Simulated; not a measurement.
# Al4Cl2, a composed functional: a self-consistent calculation at fixed positions

Program: an electronic-structure code (development build), plane waves with its own PAW datasets. The cell is a known structure type with other elements put in, at an estimated volume, with no exact symmetry. It was generated, and needn't be a real material.

## Input

Lengths are in Å, energies in eV and positions fractional. Keys for the starting density, mixing and convergence are left out.

```yaml
crystal:
  lattice:
    - [4.98587779, 0.05885527, -0.00516694]
    - [0.05885527, 4.96526452, -0.07455889]
    - [-0.00516694, -0.07455889, 5.08621084]
  atoms:
    - { symbol: Al, position: [0.195727, 0.298257, 0.268241] }
    - { symbol: Al, position: [0.761416, 0.749629, 0.274857] }
    - { symbol: Al, position: [0.256455, 0.736697, 0.781125] }
    - { symbol: Al, position: [0.752391, 0.2391, 0.745154] }
    - { symbol: Cl, position: [0.989048, 0.995097, 0.000568] }
    - { symbol: Cl, position: [0.505411, 0.49616, 0.504865] }
kpoints:
  mp_grid: { grid: [4, 4, 4], shift: [0.5, 0.5, 0.5] }
magnetization:
  spin_polarized: false
scf:
  occupations: { method: fermi_dirac }
  lower_state_search: "off"
hamiltonian:
  pseudopotentials: { kind: paw }
  xc: { exchange: pbe, correlation: lyp }
basis:
  ecutwfc: 420
```

## Result

- Free energy: -4308.4034 eV per cell, -718.0672 eV per atom (its zero depends on the PAW datasets)
- Energy extrapolated to zero smearing: -4308.3403 eV per cell
- Valence electrons: 26
- k-points at the start of the run: 32
- Spin: not polarised

Electrons near each atom are the smooth valence density's integral over a sphere (radii in Å: Al 1.40, Cl 1.28). The spheres may overlap, only waves up to 11 Å⁻¹ are summed, and the values aren't ionic charges.

| Atom | Electrons |
|---|---|
| Al 1 | 2.14 |
| Al 2 | 2.20 |
| Al 3 | 2.27 |
| Al 4 | 2.29 |
| Cl 5 | 6.65 |
| Cl 6 | 6.66 |

Long-wave Fourier components of the smooth valence density, as its integral over the cell times exp(-iG·r), in electrons:

| h k l | d, Å | Re | Im |
|---|---|---|---|
| 0 0 1 | 5.085 | -0.18 | 0.17 |
| 1 0 0 | 4.985 | 0.65 | 0.66 |
| 0 1 0 | 4.963 | -0.54 | 0.13 |
| 0 1 -1 | 3.605 | 8.26 | 0.26 |
| 1 0 -1 | 3.562 | 8.14 | 0.41 |
| 1 1 0 | 3.559 | 8.20 | 0.49 |
| 1 0 1 | 3.557 | 8.20 | -0.69 |
| 0 1 1 | 3.500 | 8.19 | 0.57 |
| 1 -1 0 | 3.476 | 7.87 | 0.58 |
| 1 1 -1 | 2.947 | 0.21 | -1.44 |
| 1 -1 1 | 2.896 | -0.03 | -1.10 |
| 1 1 1 | 2.886 | 0.16 | 1.95 |
| 1 -1 -1 | 2.844 | -0.27 | 1.54 |
| 0 0 2 | 2.542 | 4.93 | -0.01 |

This state isn't known to be the ground state.
